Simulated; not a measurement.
# Se6CdSn, a composed functional: a self-consistent calculation at fixed positions

Program: an electronic-structure code (development build), plane waves with its own PAW datasets. The cell is a known structure type with other elements put in, then strained and with its atoms displaced. It was generated, and needn't be a real material.

## Input

Lengths are in Å, energies in eV and positions fractional. Keys for the starting density, mixing and convergence are left out.

```yaml
crystal:
  lattice:
    - [6.563213, 0.024156, -0.040767]
    - [-3.260687, 5.681891, -0.002522]
    - [-0.050564, -3.819732, 5.943051]
  atoms:
    - { symbol: Se, position: [0.41953, 0.239785, 0.254486] }
    - { symbol: Se, position: [0.02813, 0.438638, 0.252308] }
    - { symbol: Se, position: [0.792593, 0.814225, 0.244975] }
    - { symbol: Se, position: [0.588522, 0.785546, 0.763384] }
    - { symbol: Se, position: [0.98583, 0.573639, 0.757147] }
    - { symbol: Se, position: [0.181266, 0.163631, 0.762703] }
    - { symbol: Cd, position: [0.497241, 0.996943, 0.496232] }
    - { symbol: Sn, position: [0.980977, 0.969005, 0.0028] }
kpoints:
  mp_grid: { grid: [4, 4, 3], shift: [0.0, 0.5, 0.5] }
magnetization:
  spin_polarized: false
scf:
  occupations: { method: fermi_dirac }
  lower_state_search: "off"
hamiltonian:
  pseudopotentials: { kind: paw }
  xc:
    exchange: { pbe: { weight: 1.0, kappa: 1.267, mu: 0.1693 } }
    correlation: { pbe: { weight: 1.0, beta: 0.0797 } }
basis:
  ecutwfc: 420
```

## Result

- Free energy: -46843.2646 eV per cell, -5855.4081 eV per atom (its zero depends on the PAW datasets)
- Energy extrapolated to zero smearing: -46843.1083 eV per cell
- Valence electrons: 130
- k-points at the start of the run: 24
- Spin: not polarised

Electrons near each atom are the smooth valence density's integral over a sphere (radii in Å: Se 1.40, Cd 1.40, Sn 1.40). The spheres may overlap, only waves up to 11 Å⁻¹ are summed, and the values aren't ionic charges.

| Atom | Electrons |
|---|---|
| Se 1 | 14.75 |
| Se 2 | 14.73 |
| Se 3 | 14.84 |
| Se 4 | 14.82 |
| Se 5 | 14.86 |
| Se 6 | 14.71 |
| Cd 7 | 18.50 |
| Sn 8 | 12.75 |

Long-wave Fourier components of the smooth valence density, as its integral over the cell times exp(-iG·r), in electrons:

| h k l | d, Å | Re | Im |
|---|---|---|---|
| 0 0 1 | 5.927 | -3.10 | -0.72 |
| 0 1 -1 | 5.435 | 8.67 | -0.51 |
| 1 -1 0 | 5.411 | 8.59 | 0.23 |
| 1 0 0 | 5.408 | 7.12 | 1.25 |
| 1 0 -1 | 4.833 | 19.8 | -0.90 |
| 0 1 0 | 4.778 | 18.9 | 3.93 |
| 1 -1 1 | 4.765 | 21.5 | -1.15 |
| 0 1 -2 | 3.518 | 30.4 | 0.46 |
| 1 -1 -1 | 3.509 | 31.4 | 1.20 |
| 1 0 1 | 3.482 | 30.9 | 4.06 |
| 1 1 -1 | 3.296 | -6.91 | 0.51 |
| 2 -1 0 | 3.281 | -7.77 | 1.44 |
| 1 -2 1 | 3.276 | -8.25 | -0.57 |
| 1 0 -2 | 3.038 | -17.3 | 1.71 |

This state isn't known to be the ground state.
